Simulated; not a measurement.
# H10F2, PBE: a self-consistent calculation at fixed positions

Program: an electronic-structure code (development build), plane waves with its own PAW datasets. The cell is a known structure type with other elements put in, then strained and with its atoms displaced. It was generated, and needn't be a real material.

## Input

Lengths are in Å, energies in eV and positions fractional. Keys for the starting density, mixing and convergence are left out.

```yaml
crystal:
  lattice:
    - [2.185401, 3.787674, -0.009715]
    - [-2.17294, 3.780479, 0.003084]
    - [-0.020655, -0.006178, 7.089797]
  atoms:
    - { symbol: H, position: [0.4458, 0.088209, 0.418432] }
    - { symbol: H, position: [0.930451, 0.554786, 0.937672] }
    - { symbol: H, position: [0.432312, 0.487729, 0.42181] }
    - { symbol: H, position: [0.524209, 0.925094, 0.941786] }
    - { symbol: H, position: [0.085154, 0.460114, 0.421166] }
    - { symbol: H, position: [0.550362, 0.542845, 0.921434] }
    - { symbol: H, position: [0.319873, 0.369434, 0.218851] }
    - { symbol: H, position: [0.687023, 0.629392, 0.705054] }
    - { symbol: F, position: [0.349643, 0.311113, 0.00136] }
    - { symbol: F, position: [0.668753, 0.659019, 0.513803] }
    - { symbol: H, position: [0.346724, 0.360514, 0.377248] }
    - { symbol: H, position: [0.65876, 0.664887, 0.879066] }
kpoints:
  mp_grid: { grid: [5, 5, 3], shift: [0.0, 0.0, 0.5] }
magnetization:
  spin_polarized: false
scf:
  occupations: { method: fermi_dirac }
  lower_state_search: "off"
hamiltonian:
  pseudopotentials: { kind: paw }
  xc: pbe
basis:
  ecutwfc: 420
```

## Result

- Free energy: -1759.6578 eV per cell, -146.6382 eV per atom (its zero depends on the PAW datasets)
- Energy extrapolated to zero smearing: -1759.6331 eV per cell
- Valence electrons: 24
- k-points at the start of the run: 38
- Spin: not polarised

Electrons near each atom are the smooth valence density's integral over a sphere (radii in Å: H 0.66, F 0.96). The spheres may overlap, only waves up to 11 Å⁻¹ are summed, and the values aren't ionic charges.

| Atom | Electrons |
|---|---|
| H 1 | 0.55 |
| H 2 | 0.53 |
| H 3 | 0.64 |
| H 4 | 0.53 |
| H 5 | 0.51 |
| H 6 | 0.59 |
| H 7 | 0.51 |
| H 8 | 0.52 |
| F 9 | 6.54 |
| F 10 | 6.55 |
| H 11 | 0.84 |
| H 12 | 0.79 |

Long-wave Fourier components of the smooth valence density, as its integral over the cell times exp(-iG·r), in electrons:

| h k l | d, Å | Re | Im |
|---|---|---|---|
| 0 0 1 | 7.090 | 0.03 | 0.25 |
| 1 1 0 | 3.784 | -8.40 | -0.11 |
| 1 0 0 | 3.782 | -9.10 | 0.06 |
| 0 1 0 | 3.771 | -8.58 | -0.32 |
| 0 0 2 | 3.545 | 12.8 | 2.85 |
| 1 0 -1 | 3.345 | 2.42 | -7.62 |
| 1 1 -1 | 3.341 | -3.46 | 8.25 |
| 1 1 1 | 3.336 | 2.41 | 7.91 |
| 0 1 1 | 3.335 | -1.54 | -8.46 |
| 1 0 1 | 3.329 | -3.40 | -7.78 |
| 0 1 -1 | 3.324 | 3.57 | -8.04 |
| 1 0 -2 | 2.594 | -6.42 | 1.14 |
| 1 1 -2 | 2.589 | -4.55 | 0.29 |
| 0 1 2 | 2.588 | -3.84 | -1.10 |

This state isn't known to be the ground state.
